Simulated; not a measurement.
# Rb4Cu11S8, a composed functional +U: a self-consistent calculation at fixed positions

Program: an electronic-structure code (development build), plane waves with its own PAW datasets. The cell is a crystal's, with a point defect. It was generated, and needn't be a real material.

## Input

Lengths are in Å, energies in eV and positions fractional. Keys for the starting density, mixing and convergence are left out.

```yaml
crystal:
  lattice:
    - [-0.003735, 7.922383, 0.000412]
    - [7.449302, -1.984106, -0.001395]
    - [3.183548, -0.001904, -7.789369]
  atoms:
    - { symbol: Rb, position: [0.065635, 0.269266, 0.95445] }
    - { symbol: Rb, position: [0.565008, 0.26302, 0.954502] }
    - { symbol: Rb, position: [0.425715, 0.727628, 0.036369] }
    - { symbol: Rb, position: [0.936513, 0.737528, 0.039459] }
    - { symbol: Cu, position: [0.298642, 0.189948, 0.360043], spin: 1.0 }
    - { symbol: Cu, position: [0.80641, 0.189978, 0.360626], spin: 1.0 }
    - { symbol: Cu, position: [0.205341, 0.803995, 0.64684], spin: 1.0 }
    - { symbol: Cu, position: [0.706163, 0.81797, 0.637684], spin: 1.0 }
    - { symbol: Cu, position: [0.338252, 0.379891, 0.564078], spin: 1.0 }
    - { symbol: Cu, position: [0.846789, 0.376461, 0.569739], spin: 1.0 }
    - { symbol: Cu, position: [0.657363, 0.620903, 0.431837], spin: 1.0 }
    - { symbol: Cu, position: [0.039889, 0.113872, 0.597879], spin: 1.0 }
    - { symbol: Cu, position: [0.529153, 0.123767, 0.590539], spin: 1.0 }
    - { symbol: Cu, position: [0.469648, 0.880894, 0.403027], spin: 1.0 }
    - { symbol: Cu, position: [0.973434, 0.877272, 0.397952], spin: 1.0 }
    - { symbol: S, position: [0.225956, 0.946107, 0.246528] }
    - { symbol: S, position: [0.735447, 0.954482, 0.243686] }
    - { symbol: S, position: [0.26642, 0.055571, 0.750171] }
    - { symbol: S, position: [0.753599, 0.032601, 0.764175] }
    - { symbol: S, position: [0.087131, 0.374761, 0.324413] }
    - { symbol: S, position: [0.583944, 0.382705, 0.329381] }
    - { symbol: S, position: [0.404949, 0.608294, 0.685211] }
    - { symbol: S, position: [0.905741, 0.623304, 0.669926] }
kpoints:
  mp_grid: { grid: [3, 3, 3], shift: [0.5, 0.5, 0.5] }
magnetization:
  spin_polarized: true
scf:
  occupations: { method: fermi_dirac }
hamiltonian:
  pseudopotentials: { kind: paw }
  xc: { exchange: r2scan, correlation: pbesol }
  hubbard:
    projectors: all-electron-ortho-atomic
    sites: [{ species: Cu, l: d, u_eff: 5.3 }]
basis:
  ecutwfc: 500
```

## Result

- Free energy: -93411.5302 eV per cell, -4061.3709 eV per atom (its zero depends on the PAW datasets)
- Energy extrapolated to zero smearing: -93411.4342 eV per cell
- Valence electrons: 293
- k-points at the start of the run: 14
- Spin: collinear, with every site's spin moment under 0.01 μB

Electrons near each atom are the smooth valence density's integral over a sphere (radii in Å: Rb 1.40, Cu 1.40, S 1.32). The spheres may overlap, only waves up to 11 Å⁻¹ are summed, and the values aren't ionic charges.

| Atom | Electrons |
|---|---|
| Rb 1 | 7.50 |
| Rb 2 | 7.50 |
| Rb 3 | 7.52 |
| Rb 4 | 7.49 |
| Cu 5 | 18.66 |
| Cu 6 | 18.64 |
| Cu 7 | 18.50 |
| Cu 8 | 18.64 |
| Cu 9 | 18.59 |
| Cu 10 | 18.47 |
| Cu 11 | 18.61 |
| Cu 12 | 18.67 |
| Cu 13 | 18.70 |
| Cu 14 | 18.54 |
| Cu 15 | 18.71 |
| S 16 | 5.43 |
| S 17 | 5.46 |
| S 18 | 5.51 |
| S 19 | 5.47 |
| S 20 | 5.36 |
| S 21 | 5.45 |
| S 22 | 5.41 |
| S 23 | 5.42 |

Long-wave Fourier components of the smooth valence density, as its integral over the cell times exp(-iG·r), in electrons:

| h k l | d, Å | Re | Im |
|---|---|---|---|
| 0 0 1 | 7.789 | -134 | 7.43 |
| 1 0 0 | 7.613 | -8.30 | 12.1 |
| 0 1 0 | 6.894 | 41.6 | -12.2 |
| 0 1 1 | 6.534 | -26.5 | 6.77 |
| 1 -1 0 | 6.004 | 18.0 | -3.43 |
| 1 0 1 | 5.753 | 15.3 | -8.97 |
| 1 -1 -1 | 5.451 | -14.0 | 11.9 |
| 1 0 -1 | 5.181 | 1.89 | -15.1 |
| 1 1 1 | 4.578 | -2.61 | 15.7 |
| 1 1 0 | 4.525 | -3.30 | -14.5 |
| 0 1 -1 | 4.401 | -11.9 | 16.8 |
| 1 -1 1 | 4.272 | -17.3 | -3.76 |
| 0 1 2 | 4.125 | -9.56 | -0.99 |
| 0 0 2 | 3.894 | 36.0 | -9.36 |

This state isn't known to be the ground state.
